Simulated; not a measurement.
# Zn8Sb8, a composed functional: a self-consistent calculation at fixed positions

Program: an electronic-structure code (development build), plane waves with its own PAW datasets. The cell is a known structure type with other elements put in, at an estimated volume. It was generated, and needn't be a real material.

## Input

Lengths are in Å, energies in eV and positions fractional. Keys for the starting density, mixing and convergence are left out.

```yaml
crystal:
  lattice:
    - [6.045238, 0.0, 0.0]
    - [0.0, 7.709991, 0.0]
    - [0.0, 0.0, 7.965029]
  atoms:
    - { symbol: Zn, position: [0.456, 0.119, 0.872] }
    - { symbol: Zn, position: [0.044, 0.881, 0.372] }
    - { symbol: Zn, position: [0.956, 0.381, 0.128] }
    - { symbol: Zn, position: [0.544, 0.619, 0.628] }
    - { symbol: Zn, position: [0.544, 0.881, 0.128] }
    - { symbol: Zn, position: [0.956, 0.119, 0.628] }
    - { symbol: Zn, position: [0.044, 0.619, 0.872] }
    - { symbol: Zn, position: [0.456, 0.381, 0.372] }
    - { symbol: Sb, position: [0.136, 0.072, 0.108] }
    - { symbol: Sb, position: [0.364, 0.928, 0.608] }
    - { symbol: Sb, position: [0.636, 0.428, 0.892] }
    - { symbol: Sb, position: [0.864, 0.572, 0.392] }
    - { symbol: Sb, position: [0.864, 0.928, 0.892] }
    - { symbol: Sb, position: [0.636, 0.072, 0.392] }
    - { symbol: Sb, position: [0.364, 0.572, 0.108] }
    - { symbol: Sb, position: [0.136, 0.428, 0.608] }
kpoints:
  mp_grid: { grid: [3, 3, 3], shift: [0.5, 0.5, 0.5] }
magnetization:
  spin_polarized: false
scf:
  occupations: { method: gaussian, width: 0.0127 }
  lower_state_search: "off"
hamiltonian:
  pseudopotentials: { kind: paw }
  xc:
    exchange: { pbe: { weight: 1.0, kappa: 0.823, mu: 0.2308 } }
    correlation: pbe
basis:
  ecutwfc: 420
```

## Result

- Free energy: -78550.0445 eV per cell, -4909.3778 eV per atom (its zero depends on the PAW datasets)
- Energy extrapolated to zero smearing: -78550.0445 eV per cell
- Valence electrons: 216
- k-points at the start of the run: 8
- Spin: not polarised

Electrons near each atom are the smooth valence density's integral over a sphere (radii in Å: Zn 1.40, Sb 1.40). The spheres may overlap, only waves up to 11 Å⁻¹ are summed, and the values aren't ionic charges.

| Atom | Electrons |
|---|---|
| Zn 1 | 11.25 |
| Zn 2 | 11.25 |
| Zn 3 | 11.25 |
| Zn 4 | 11.25 |
| Zn 5 | 11.25 |
| Zn 6 | 11.25 |
| Zn 7 | 11.25 |
| Zn 8 | 11.25 |
| Sb 9 | 13.28 |
| Sb 10 | 13.28 |
| Sb 11 | 13.28 |
| Sb 12 | 13.28 |
| Sb 13 | 13.28 |
| Sb 14 | 13.28 |
| Sb 15 | 13.28 |
| Sb 16 | 13.28 |

Long-wave Fourier components of the smooth valence density, as its integral over the cell times exp(-iG·r), in electrons:

| h k l | d, Å | Re | Im |
|---|---|---|---|
| 1 1 1 | 4.084 | 2.39 | 0.00 |
| 1 1 -1 | 4.084 | 2.39 | 0.00 |
| 1 -1 1 | 4.084 | 2.39 | 0.00 |
| 1 -1 -1 | 4.084 | 2.39 | 0.00 |
| 0 0 2 | 3.982 | 15.5 | 0.00 |
| 0 2 0 | 3.855 | 58.2 | 0.00 |
| 0 2 1 | 3.470 | 12.9 | 0.00 |
| 0 2 -1 | 3.470 | -12.9 | 0.00 |
| 1 0 2 | 3.326 | -37.5 | 0.00 |
| 1 0 -2 | 3.326 | 37.5 | 0.00 |
| 1 1 2 | 3.054 | -64.7 | 0.00 |
| 1 1 -2 | 3.054 | 64.7 | 0.00 |
| 1 -1 2 | 3.054 | 64.7 | 0.00 |
| 1 -1 -2 | 3.054 | -64.7 | 0.00 |

This state isn't known to be the ground state.
